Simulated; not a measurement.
# S7P2Hg2, r2SCAN: a self-consistent calculation at fixed positions

Program: an electronic-structure code (development build), plane waves with its own PAW datasets. The cell is strained, with displaced atoms. It was generated, and needn't be a real material.

## Input

Lengths are in Å, energies in eV and positions fractional. Keys for the starting density, mixing and convergence are left out.

```yaml
crystal:
  lattice:
    - [-0.006915, 5.845152, -0.057582]
    - [5.39538, -2.929036, 0.053532]
    - [1.889583, 0.075723, -7.963998]
  atoms:
    - { symbol: S, position: [0.79683, 0.068963, 0.751234] }
    - { symbol: S, position: [0.744075, 0.975425, 0.224021] }
    - { symbol: S, position: [0.615125, 0.525278, 0.634485] }
    - { symbol: S, position: [0.094738, 0.47109, 0.372852] }
    - { symbol: P, position: [0.922976, 0.812399, 0.716343] }
    - { symbol: P, position: [0.097656, 0.157408, 0.299778] }
    - { symbol: Hg, position: [0.22426, 0.426134, 0.788696] }
    - { symbol: Hg, position: [0.788101, 0.589491, 0.214632] }
    - { symbol: S, position: [0.126041, 0.755787, 0.882323] }
    - { symbol: S, position: [0.376855, 0.262763, 0.115734] }
    - { symbol: S, position: [0.234312, 0.028459, 0.476489] }
kpoints:
  mp_grid: { grid: [4, 4, 3], shift: [0.0, 0.5, 0.0] }
magnetization:
  spin_polarized: false
scf:
  occupations: { method: fermi_dirac }
  lower_state_search: "off"
hamiltonian:
  pseudopotentials: { kind: paw }
  xc: r2scan
basis:
  ecutwfc: 500
```

## Result

- Free energy: -35516.3025 eV per cell, -3228.7548 eV per atom (its zero depends on the PAW datasets)
- Energy extrapolated to zero smearing: -35516.3025 eV per cell
- Valence electrons: 92
- k-points at the start of the run: 24
- Spin: not polarised

Electrons near each atom are the smooth valence density's integral over a sphere (radii in Å: S 1.32, P 1.39, Hg 1.40). The spheres may overlap, only waves up to 11 Å⁻¹ are summed, and the values aren't ionic charges.

| Atom | Electrons |
|---|---|
| S 1 | 5.37 |
| S 2 | 5.46 |
| S 3 | 5.49 |
| S 4 | 5.36 |
| P 5 | 5.43 |
| P 6 | 5.98 |
| Hg 7 | 18.63 |
| Hg 8 | 18.55 |
| S 9 | 5.56 |
| S 10 | 5.53 |
| S 11 | 5.63 |

Long-wave Fourier components of the smooth valence density, as the integral over the cell of the density times exp(-iG·r), in electrons:

| h k l | d, Å | Re | Im |
|---|---|---|---|
| 0 0 1 | 7.971 | 2.62 | -0.56 |
| 0 1 0 | 5.252 | -22.1 | -0.43 |
| 1 -1 0 | 5.122 | 17.9 | -1.48 |
| 1 0 0 | 5.092 | 14.1 | -2.05 |
| 0 1 1 | 4.928 | 0.57 | -0.60 |
| 1 0 1 | 4.562 | 22.5 | -0.46 |
| 1 -1 -1 | 4.504 | 23.1 | 1.29 |
| 1 -1 1 | 4.137 | -22.4 | -1.02 |
| 1 0 -1 | 4.064 | -22.8 | 0.53 |
| 0 1 -1 | 3.990 | -10.8 | 2.70 |
| 0 0 2 | 3.986 | -34.8 | 1.07 |
| 0 1 2 | 3.591 | 20.6 | -1.45 |
| 1 0 2 | 3.352 | 10.5 | -0.06 |
| 1 -1 -2 | 3.298 | 4.54 | 0.42 |

This state isn't known to be the ground state.
